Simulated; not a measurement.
# I2SiH2, a composed functional: a self-consistent calculation at fixed positions

Program: an electronic-structure code (development build), plane waves with its own PAW datasets. The cell is a known structure type with other elements put in, at an estimated volume. It was generated, and needn't be a real material.

## Input

Lengths are in Å, energies in eV and positions fractional. Keys for the starting density, mixing and convergence are left out.

```yaml
crystal:
  lattice:
    - [-3.765685, 0.0, 2.444184]
    - [3.765685, 0.0, 2.444184]
    - [0.0, 6.732383, 2.444184]
  atoms:
    - { symbol: I, position: [0.10695, 0.10695, 0.272] }
    - { symbol: I, position: [0.37895, 0.37895, 0.728] }
    - { symbol: Si, position: [0.99625, 0.99625, 0.0] }
    - { symbol: H, position: [0.76067, 0.98633, 0.0] }
    - { symbol: H, position: [0.98633, 0.76067, 0.0] }
kpoints:
  mp_grid: { grid: [5, 5, 3], shift: [0.5, 0.5, 0.5] }
magnetization:
  spin_polarized: false
scf:
  occupations: { method: methfessel_paxton, width: 0.2287 }
  lower_state_search: "off"
hamiltonian:
  pseudopotentials: { kind: paw }
  xc: { exchange: { rpbe: 0.1, pbe: 0.9 }, correlation: lyp }
basis:
  ecutwfc: 420
```

## Result

- Free energy: -15680.5876 eV per cell, -3136.1175 eV per atom (its zero depends on the PAW datasets)
- Energy extrapolated to zero smearing: -15680.5876 eV per cell
- Valence electrons: 40
- k-points at the start of the run: 24
- Spin: not polarised

Electrons near each atom are the smooth valence density's integral over a sphere (radii in Å: I 1.40, Si 1.40, H 0.66). The spheres may overlap, only waves up to 11 Å⁻¹ are summed, and the values aren't ionic charges.

| Atom | Electrons |
|---|---|
| I 1 | 15.32 |
| I 2 | 15.32 |
| Si 3 | 5.35 |
| H 4 | 1.07 |
| H 5 | 1.07 |

Long-wave Fourier components of the smooth valence density, as its integral over the cell times exp(-iG·r), in electrons:

| h k l | d, Å | Re | Im |
|---|---|---|---|
| 0 0 1 | 6.732 | 0.78 | 0.00 |
| 0 1 0 | 3.922 | 3.48 | -15.1 |
| 0 1 1 | 3.922 | 3.48 | -15.1 |
| 1 0 0 | 3.922 | 3.48 | -15.1 |
| 1 0 1 | 3.922 | 3.48 | -15.1 |
| 1 -1 0 | 3.766 | 25.8 | 0.00 |
| 0 0 2 | 3.366 | -18.4 | 0.00 |
| 1 -1 1 | 3.287 | -1.33 | 0.00 |
| 1 -1 -1 | 3.287 | -1.33 | 0.00 |
| 0 1 2 | 3.027 | 1.15 | 18.0 |
| 0 1 -1 | 3.027 | 1.15 | 18.0 |
| 1 0 2 | 3.027 | 1.15 | 18.0 |
| 1 0 -1 | 3.027 | 1.15 | 18.0 |
| 1 -1 2 | 2.510 | -15.6 | 0.00 |

This state isn't known to be the ground state.
